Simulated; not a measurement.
# Ga16N15, PBE: a self-consistent calculation at fixed positions

Program: an electronic-structure code (development build), plane waves with its own PAW datasets. The cell is a crystal's, with a point defect. It was generated, and needn't be a real material.

## Input

Lengths are in Å, energies in eV and positions fractional. Keys for the starting density, mixing and convergence are left out.

```yaml
crystal:
  lattice:
    - [6.41369669, 0.0, 0.0]
    - [-3.20684835, 5.55442427, 0.0]
    - [0.0, 0.0, 10.35812016]
  atoms:
    - { symbol: Ga, position: [0.166666667, 0.833333333, 0.0] }
    - { symbol: Ga, position: [0.166666667, 0.833333333, 0.5] }
    - { symbol: Ga, position: [0.16978525, 0.334892625, 0.000566023], spin: 0.25 }
    - { symbol: Ga, position: [0.166666667, 0.333333333, 0.5] }
    - { symbol: Ga, position: [0.665107375, 0.83021475, 0.000566023], spin: 0.25 }
    - { symbol: Ga, position: [0.666666667, 0.833333333, 0.5] }
    - { symbol: Ga, position: [0.665107375, 0.334892625, 0.000566023], spin: 0.25 }
    - { symbol: Ga, position: [0.666666667, 0.333333333, 0.5] }
    - { symbol: Ga, position: [0.333333333, 0.666666667, 0.25] }
    - { symbol: Ga, position: [0.333333333, 0.666666667, 0.75] }
    - { symbol: Ga, position: [0.333333333, 0.166666667, 0.25] }
    - { symbol: Ga, position: [0.333333333, 0.166666667, 0.75] }
    - { symbol: Ga, position: [0.833333333, 0.666666667, 0.25] }
    - { symbol: Ga, position: [0.833333333, 0.666666667, 0.75] }
    - { symbol: Ga, position: [0.833333333, 0.166666667, 0.25] }
    - { symbol: Ga, position: [0.833333333, 0.166666667, 0.748234501], spin: 0.25 }
    - { symbol: "N", position: [0.166666667, 0.833333333, 0.1895] }
    - { symbol: "N", position: [0.166666667, 0.833333333, 0.6895] }
    - { symbol: "N", position: [0.166666667, 0.333333333, 0.1895] }
    - { symbol: "N", position: [0.166666667, 0.333333333, 0.6895] }
    - { symbol: "N", position: [0.666666667, 0.833333333, 0.1895] }
    - { symbol: "N", position: [0.666666667, 0.833333333, 0.6895] }
    - { symbol: "N", position: [0.666666667, 0.333333333, 0.1895] }
    - { symbol: "N", position: [0.666666667, 0.333333333, 0.6895] }
    - { symbol: "N", position: [0.333333333, 0.666666667, 0.4395] }
    - { symbol: "N", position: [0.333333333, 0.666666667, 0.9395] }
    - { symbol: "N", position: [0.333333333, 0.166666667, 0.4395] }
    - { symbol: "N", position: [0.333333333, 0.166666667, 0.9395] }
    - { symbol: "N", position: [0.833333333, 0.666666667, 0.4395] }
    - { symbol: "N", position: [0.833333333, 0.666666667, 0.9395] }
    - { symbol: "N", position: [0.833333333, 0.166666667, 0.4395] }
kpoints:
  mp_grid: { grid: [3, 3, 2], shift: [0.0, 0.0, 0.5] }
magnetization:
  spin_polarized: true
scf:
  occupations: { method: fermi_dirac, width: 0.0186 }
hamiltonian:
  pseudopotentials: { kind: paw }
  xc: pbe
basis:
  ecutwfc: 420
```

## Result

- Free energy: -66299.0802 eV per cell, -2138.6800 eV per atom (its zero depends on the PAW datasets)
- Energy extrapolated to zero smearing: -66299.0772 eV per cell
- Valence electrons: 283
- k-points at the start of the run: 4
- Spin: collinear

Electrons near each atom are the smooth valence density's integral over a sphere (radii in Å: Ga 1.40, N 1.02). The spheres may overlap, only waves up to 11 Å⁻¹ are summed, and the values aren't ionic charges. The spin moments are the program's own, from other spheres that don't overlap.

| Atom | Electrons | Spin moment, μB |
|---|---|---|
| Ga 1 | 12.93 | 0.00 |
| Ga 2 | 12.94 | 0.00 |
| Ga 3 | 12.66 | 0.03 |
| Ga 4 | 12.94 | 0.00 |
| Ga 5 | 12.66 | 0.03 |
| Ga 6 | 12.94 | 0.00 |
| Ga 7 | 12.66 | 0.03 |
| Ga 8 | 12.94 | 0.00 |
| Ga 9 | 12.94 | 0.00 |
| Ga 10 | 12.93 | 0.00 |
| Ga 11 | 12.94 | 0.00 |
| Ga 12 | 12.93 | 0.00 |
| Ga 13 | 12.94 | 0.00 |
| Ga 14 | 12.93 | 0.00 |
| Ga 15 | 12.93 | 0.00 |
| Ga 16 | 12.64 | 0.01 |
| N 17 | 5.00 | 0.00 |
| N 18 | 5.00 | 0.00 |
| N 19 | 4.99 | 0.01 |
| N 20 | 4.99 | 0.01 |
| N 21 | 4.99 | 0.01 |
| N 22 | 4.99 | 0.01 |
| N 23 | 4.99 | 0.01 |
| N 24 | 4.99 | 0.01 |
| N 25 | 5.00 | 0.01 |
| N 26 | 4.99 | 0.03 |
| N 27 | 5.00 | 0.01 |
| N 28 | 4.99 | 0.03 |
| N 29 | 5.00 | 0.01 |
| N 30 | 4.99 | 0.03 |
| N 31 | 5.00 | 0.00 |

Long-wave Fourier components of the smooth valence density, as its integral over the cell times exp(-iG·r), in electrons:

| h k l | d, Å | Re | Im |
|---|---|---|---|
| 0 0 1 | 10.358 | -4.63 | -1.93 |
| 1 -1 0 | 5.554 | 2.60 | -4.10 |
| 0 1 0 | 5.554 | -2.60 | 4.10 |
| 1 0 0 | 5.554 | -2.60 | -4.10 |
| 0 0 2 | 5.179 | -3.14 | -3.47 |
| 0 1 1 | 4.895 | -3.84 | 2.99 |
| 0 1 -1 | 4.895 | -0.99 | 4.56 |
| 1 0 1 | 4.895 | -0.99 | -4.56 |
| 1 0 -1 | 4.895 | -3.84 | -2.99 |
| 1 -1 1 | 4.895 | 3.84 | -2.99 |
| 1 -1 -1 | 4.895 | 0.99 | -4.56 |
| 0 1 2 | 3.788 | -4.31 | 1.20 |
| 0 1 -2 | 3.788 | 0.83 | 4.07 |
| 1 0 2 | 3.788 | 0.83 | -4.07 |

This state isn't known to be the ground state.
